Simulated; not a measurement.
# Tl2F2In2Sb2, r2SCAN: a self-consistent calculation at fixed positions

Program: an electronic-structure code (development build), plane waves with its own PAW datasets. The cell is disordered. It was generated, and needn't be a real material.

## Input

Lengths are in Å, energies in eV and positions fractional. Keys for the starting density, mixing and convergence are left out.

```yaml
crystal:
  lattice:
    - [5.803877, 1.298759, 0.041854]
    - [-0.735622, 5.310339, 0.477499]
    - [-0.466139, 0.717523, 7.136822]
  atoms:
    - { symbol: Tl, position: [0.858091, 0.834964, 0.963352] }
    - { symbol: Tl, position: [0.627463, 0.570839, 0.363327] }
    - { symbol: F, position: [0.312675, 0.82008, 0.93782] }
    - { symbol: F, position: [0.150252, 0.18903, 0.875005] }
    - { symbol: In, position: [0.153612, 0.341651, 0.239055] }
    - { symbol: In, position: [0.478076, 0.022312, 0.603319] }
    - { symbol: Sb, position: [0.096596, 0.614537, 0.610285] }
    - { symbol: Sb, position: [0.541214, 0.376535, 0.922012] }
kpoints:
  mp_grid: { grid: [3, 4, 3], shift: [0.5, 0.5, 0.0] }
magnetization:
  spin_polarized: false
scf:
  occupations: { method: cold, width: 0.247 }
  lower_state_search: "off"
hamiltonian:
  pseudopotentials: { kind: paw }
  xc: r2scan
basis:
  ecutwfc: 500
```

## Result

- Free energy: -48755.7287 eV per cell, -6094.4661 eV per atom (its zero depends on the PAW datasets)
- Energy extrapolated to zero smearing: -48755.7277 eV per cell
- Valence electrons: 96
- k-points at the start of the run: 18
- Spin: not polarised

Electrons near each atom are the smooth valence density's integral over a sphere (radii in Å: Tl 1.40, F 0.96, In 1.40, Sb 1.40). The spheres may overlap, only waves up to 11 Å⁻¹ are summed, and the values aren't ionic charges.

| Atom | Electrons |
|---|---|
| Tl 1 | 11.18 |
| Tl 2 | 11.21 |
| F 3 | 6.64 |
| F 4 | 6.64 |
| In 5 | 11.25 |
| In 6 | 11.26 |
| Sb 7 | 12.86 |
| Sb 8 | 12.81 |

Long-wave Fourier components of the smooth valence density, as its integral over the cell times exp(-iG·r), in electrons:

| h k l | d, Å | Re | Im |
|---|---|---|---|
| 0 0 1 | 7.040 | 7.81 | 11.7 |
| 1 0 0 | 5.919 | -5.82 | -9.98 |
| 0 1 0 | 5.256 | -12.0 | 2.36 |
| 0 1 1 | 4.682 | 0.60 | 6.43 |
| 1 0 -1 | 4.651 | -3.18 | 4.53 |
| 1 0 1 | 4.419 | 6.46 | -0.75 |
| 1 1 0 | 4.122 | -11.3 | 5.75 |
| 0 1 -1 | 3.860 | 10.2 | -16.7 |
| 1 -1 0 | 3.764 | 5.86 | -7.31 |
| 1 1 1 | 3.759 | 1.55 | 4.58 |
| 1 -1 -1 | 3.591 | 9.11 | 11.5 |
| 0 0 2 | 3.520 | 11.5 | 10.6 |
| 1 1 -1 | 3.384 | 22.9 | -1.34 |
| 0 1 2 | 3.238 | 12.7 | 6.06 |

This state isn't known to be the ground state.
